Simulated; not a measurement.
# NdFe2As2, PBE: a self-consistent calculation at fixed positions

Program: an electronic-structure code (development build), plane waves with its own PAW datasets. The cell is a known structure type with other elements put in, then strained and with its atoms displaced. It was generated, and needn't be a real material.

## Input

Lengths are in Å, energies in eV and positions fractional. Keys for the starting density, mixing and convergence are left out.

```yaml
crystal:
  lattice:
    - [-0.026144, 3.924403, -0.008172]
    - [3.88769, -0.026144, -0.001524]
    - [1.933139, 1.961813, -6.036288]
  atoms:
    - { symbol: Nd, position: [0.062414, 0.012009, 0.979556] }
    - { symbol: Fe, position: [0.294702, 0.803681, 0.468727] }
    - { symbol: Fe, position: [0.704199, 0.281791, 0.481324] }
    - { symbol: As, position: [0.277562, 0.342968, 0.306062] }
    - { symbol: As, position: [0.653504, 0.660285, 0.744029] }
kpoints:
  mp_grid: { grid: [5, 5, 3], shift: [0.5, 0.0, 0.0] }
magnetization:
  spin_polarized: false
scf:
  occupations: { method: methfessel_paxton, width: 0.1305 }
  lower_state_search: "off"
hamiltonian:
  pseudopotentials: { kind: paw }
  xc: pbe
basis:
  ecutwfc: 420
```

## Result

- Free energy: -26004.0296 eV per cell, -5200.8059 eV per atom (its zero depends on the PAW datasets)
- Energy extrapolated to zero smearing: -26004.0199 eV per cell
- Valence electrons: 76
- k-points at the start of the run: 38
- Spin: not polarised

Electrons near each atom are the smooth valence density's integral over a sphere (radii in Å: Nd 1.40, Fe 1.40, As 1.40). The spheres may overlap, only waves up to 11 Å⁻¹ are summed, and the values aren't ionic charges.

| Atom | Electrons |
|---|---|
| Nd 1 | 11.51 |
| Fe 2 | 16.14 |
| Fe 3 | 16.08 |
| As 4 | 14.82 |
| As 5 | 14.20 |

Long-wave Fourier components of the smooth valence density, as its integral over the cell times exp(-iG·r), in electrons:

| h k l | d, Å | Re | Im |
|---|---|---|---|
| 0 0 1 | 6.031 | -22.8 | -2.31 |
| 1 0 1 | 3.736 | -4.88 | -2.35 |
| 1 0 0 | 3.727 | -8.01 | -5.10 |
| 0 1 1 | 3.701 | -8.67 | 3.26 |
| 0 1 0 | 3.699 | -2.43 | -0.94 |
| 0 0 2 | 3.016 | 10.3 | 14.7 |
| 1 0 2 | 2.814 | 15.1 | -3.59 |
| 1 0 -1 | 2.803 | 29.6 | 2.83 |
| 0 1 2 | 2.796 | 20.5 | -3.95 |
| 0 1 -1 | 2.794 | 21.2 | 2.44 |
| 1 -1 0 | 2.780 | 3.26 | -3.39 |
| 1 1 1 | 2.743 | 2.21 | 1.19 |
| 1 -1 1 | 2.527 | 23.1 | 7.45 |
| 1 -1 -1 | 2.523 | 18.2 | -2.33 |

This state isn't known to be the ground state.
